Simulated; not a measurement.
# CsF6Bi, a composed functional: a self-consistent calculation at fixed positions

Program: an electronic-structure code (development build), plane waves with its own PAW datasets. The cell is strained, with displaced atoms. It was generated, and needn't be a real material.

## Input

Lengths are in Å, energies in eV and positions fractional. Keys for the starting density, mixing and convergence are left out.

```yaml
crystal:
  lattice:
    - [4.058828, 2.353778, 2.815758]
    - [-4.022028, 2.312367, 2.797226]
    - [-0.017464, -4.602478, 2.753639]
  atoms:
    - { symbol: Cs, position: [0.517067, 0.497317, 0.507312] }
    - { symbol: F, position: [0.726007, 0.789486, 0.127598] }
    - { symbol: F, position: [0.101269, 0.743623, 0.793535] }
    - { symbol: F, position: [0.751406, 0.083099, 0.733509] }
    - { symbol: F, position: [0.277153, 0.204428, 0.891914] }
    - { symbol: F, position: [0.899348, 0.30701, 0.236466] }
    - { symbol: F, position: [0.185105, 0.916052, 0.292865] }
    - { symbol: Bi, position: [0.004354, 0.000245, 0.989304] }
kpoints:
  mp_grid: { grid: [4, 4, 4], shift: [0.0, 0.5, 0.5] }
magnetization:
  spin_polarized: false
scf:
  occupations: { method: fermi_dirac }
  lower_state_search: "off"
hamiltonian:
  pseudopotentials: { kind: paw }
  xc: { exchange: r2scan, correlation: pbe }
basis:
  ecutwfc: 500
```

## Result

- Free energy: -22954.5088 eV per cell, -2869.3136 eV per atom (its zero depends on the PAW datasets)
- Energy extrapolated to zero smearing: -22954.5088 eV per cell
- Valence electrons: 66
- k-points at the start of the run: 32
- Spin: not polarised

Electrons near each atom are the smooth valence density's integral over a sphere (radii in Å: Cs 1.40, F 0.96, Bi 1.40). The spheres may overlap, only waves up to 11 Å⁻¹ are summed, and the values aren't ionic charges.

| Atom | Electrons |
|---|---|
| Cs 1 | 6.70 |
| F 2 | 6.73 |
| F 3 | 6.85 |
| F 4 | 6.76 |
| F 5 | 6.78 |
| F 6 | 6.69 |
| F 7 | 6.77 |
| Bi 8 | 13.64 |

Long-wave Fourier components of the smooth valence density, as the integral over the cell of the density times exp(-iG·r), in electrons:

| h k l | d, Å | Re | Im |
|---|---|---|---|
| 1 0 0 | 5.405 | 16.6 | 0.97 |
| 0 1 0 | 5.356 | 17.6 | 0.36 |
| 0 0 1 | 5.300 | 14.9 | 0.28 |
| 1 -1 0 | 4.040 | 12.9 | -3.28 |
| 1 0 -1 | 4.031 | 10.2 | 1.10 |
| 0 1 -1 | 3.995 | 12.2 | -2.23 |
| 1 1 0 | 3.606 | 14.0 | 0.02 |
| 1 0 1 | 3.578 | 16.3 | -2.97 |
| 0 1 1 | 3.574 | 15.5 | 2.71 |
| 1 -1 -1 | 3.221 | 11.3 | 0.47 |
| 1 1 -1 | 3.220 | 13.2 | -0.10 |
| 1 -1 1 | 3.205 | 11.7 | -0.79 |
| 1 1 1 | 2.789 | -19.6 | 2.09 |
| 2 0 0 | 2.703 | -6.26 | -4.36 |

This state isn't known to be the ground state.
